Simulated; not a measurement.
# Cu2Bi4S8K2, PBE: a self-consistent calculation at fixed positions

Program: an electronic-structure code (development build), plane waves with its own PAW datasets. The cell is strained, with displaced atoms. It was generated, and needn't be a real material.

## Input

Lengths are in Å, energies in eV and positions fractional. Keys for the starting density, mixing and convergence are left out.

```yaml
crystal:
  lattice:
    - [4.061781, -0.008392, -0.009471]
    - [2.045238, -6.949299, -0.002542]
    - [0.033534, 0.004543, -14.41297]
  atoms:
    - { symbol: Cu, position: [0.115061, 0.682496, 0.512417] }
    - { symbol: Cu, position: [0.814996, 0.307592, 0.017082] }
    - { symbol: Bi, position: [0.341417, 0.245094, 0.836343] }
    - { symbol: Bi, position: [0.612145, 0.762664, 0.329868] }
    - { symbol: S, position: [0.248029, 0.491288, 0.375606] }
    - { symbol: S, position: [0.802042, 0.511091, 0.862881] }
    - { symbol: S, position: [0.222438, 0.464845, 0.646587] }
    - { symbol: S, position: [0.704171, 0.541021, 0.14696] }
    - { symbol: Bi, position: [0.654856, 0.69938, 0.699265] }
    - { symbol: Bi, position: [0.332968, 0.300755, 0.213967] }
    - { symbol: S, position: [0.038344, 0.949277, 0.779406] }
    - { symbol: S, position: [0.977378, 0.050911, 0.271639] }
    - { symbol: K, position: [0.074726, 0.789139, 0.982921] }
    - { symbol: K, position: [0.910372, 0.220634, 0.498546] }
    - { symbol: S, position: [0.393544, 0.143796, 0.009481] }
    - { symbol: S, position: [0.532794, 0.862071, 0.487191] }
kpoints:
  mp_grid: { grid: [5, 3, 2], shift: [0.0, 0.0, 0.0] }
magnetization:
  spin_polarized: true
scf:
  occupations: { method: fermi_dirac }
hamiltonian:
  pseudopotentials: { kind: paw }
  xc: pbe
basis:
  ecutwfc: 420
```

## Result

- Free energy: -73136.2814 eV per cell, -4571.0176 eV per atom (its zero depends on the PAW datasets)
- Energy extrapolated to zero smearing: -73136.2781 eV per cell
- Valence electrons: 164
- k-points at the start of the run: 16
- Spin: collinear, with every site's spin moment under 0.01 μB

Electrons near each atom are the smooth valence density's integral over a sphere (radii in Å: Cu 1.40, Bi 1.40, S 1.32, K 1.40). The spheres may overlap, only waves up to 11 Å⁻¹ are summed, and the values aren't ionic charges.

| Atom | Electrons |
|---|---|
| Cu 1 | 18.52 |
| Cu 2 | 18.50 |
| Bi 3 | 12.69 |
| Bi 4 | 12.72 |
| S 5 | 5.34 |
| S 6 | 5.35 |
| S 7 | 5.33 |
| S 8 | 5.27 |
| Bi 9 | 12.65 |
| Bi 10 | 12.63 |
| S 11 | 5.23 |
| S 12 | 5.25 |
| K 13 | 7.84 |
| K 14 | 7.83 |
| S 15 | 5.38 |
| S 16 | 5.47 |

Long-wave Fourier components of the smooth valence density, as its integral over the cell times exp(-iG·r), in electrons:

| h k l | d, Å | Re | Im |
|---|---|---|---|
| 0 0 1 | 14.413 | -0.92 | -0.91 |
| 0 0 2 | 7.206 | 12.4 | 8.07 |
| 0 1 0 | 6.945 | -21.0 | -0.41 |
| 0 1 -1 | 6.258 | 8.70 | -41.1 |
| 0 1 1 | 6.255 | -4.74 | -42.9 |
| 0 1 -2 | 5.002 | -2.88 | -10.4 |
| 0 1 2 | 4.999 | -5.06 | 9.55 |
| 0 0 3 | 4.804 | 0.10 | 1.76 |
| 0 1 -3 | 3.952 | -3.76 | 7.55 |
| 0 1 3 | 3.950 | 6.22 | 7.61 |
| 1 1 0 | 3.903 | -5.56 | 0.13 |
| 1 0 0 | 3.894 | 7.51 | 0.12 |
| 1 1 1 | 3.771 | 5.12 | -15.6 |
| 1 0 1 | 3.764 | -2.08 | 18.2 |

This state isn't known to be the ground state.
